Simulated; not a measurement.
# PbCoF6, a composed functional: a self-consistent calculation at fixed positions

Program: an electronic-structure code (development build), plane waves with its own PAW datasets. The cell is a known structure type with other elements put in, then strained and with its atoms displaced. It was generated, and needn't be a real material.

## Input

Lengths are in Å, energies in eV and positions fractional. Keys for the starting density, mixing and convergence are left out.

```yaml
crystal:
  lattice:
    - [2.562313, 4.497848, 0.031135]
    - [-2.640775, 4.543148, 0.065652]
    - [-0.004764, -2.963609, 4.714388]
  atoms:
    - { symbol: Pb, position: [0.473497, 0.509191, 0.517426] }
    - { symbol: Co, position: [0.00648, 0.987899, 0.950221] }
    - { symbol: F, position: [0.163778, 0.665559, 0.730286] }
    - { symbol: F, position: [0.95774, 0.210725, 0.761292] }
    - { symbol: F, position: [0.588667, 0.91774, 0.762948] }
    - { symbol: F, position: [0.765064, 0.390546, 0.263919] }
    - { symbol: F, position: [0.101226, 0.75043, 0.238975] }
    - { symbol: F, position: [0.357045, 0.072375, 0.194362] }
kpoints:
  mp_grid: { grid: [4, 4, 4], shift: [0.0, 0.0, 0.0] }
magnetization:
  spin_polarized: false
scf:
  occupations: { method: tetrahedron }
  lower_state_search: "off"
hamiltonian:
  pseudopotentials: { kind: paw }
  xc:
    exchange: { pbe: { weight: 1.0, kappa: 0.914, mu: 0.1399 } }
    correlation: lda
basis:
  ecutwfc: 420
```

## Result

- Free energy: -21848.7973 eV per cell, -2731.0997 eV per atom (its zero depends on the PAW datasets)
- Valence electrons: 73
- k-points at the start of the run: 36
- Spin: not polarised

Electrons near each atom are the smooth valence density's integral over a sphere (radii in Å: Pb 1.40, Co 1.39, F 0.96). The spheres may overlap, only waves up to 11 Å⁻¹ are summed, and the values aren't ionic charges.

| Atom | Electrons |
|---|---|
| Pb 1 | 12.02 |
| Co 2 | 17.91 |
| F 3 | 6.86 |
| F 4 | 6.70 |
| F 5 | 6.67 |
| F 6 | 6.64 |
| F 7 | 6.69 |
| F 8 | 6.68 |

Long-wave Fourier components of the smooth valence density, as its integral over the cell times exp(-iG·r), in electrons:

| h k l | d, Å | Re | Im |
|---|---|---|---|
| 0 0 1 | 4.745 | 5.88 | 5.77 |
| 0 1 0 | 4.355 | 9.00 | 3.58 |
| 1 1 -1 | 4.282 | 4.37 | -4.94 |
| 1 0 0 | 4.269 | 10.2 | -4.89 |
| 1 1 0 | 3.852 | 23.9 | -1.05 |
| 0 1 -1 | 3.792 | 27.8 | -6.92 |
| 1 0 -1 | 3.790 | 21.6 | -5.52 |
| 0 1 1 | 2.832 | 18.5 | 5.39 |
| 1 0 1 | 2.785 | 15.7 | 3.98 |
| 1 1 -2 | 2.768 | 12.5 | -4.74 |
| 1 2 -1 | 2.627 | 5.72 | -2.03 |
| 1 -1 0 | 2.601 | 2.59 | -3.10 |
| 2 1 -1 | 2.588 | 2.54 | -2.56 |
| 1 1 1 | 2.432 | 0.14 | 1.34 |

This state isn't known to be the ground state.
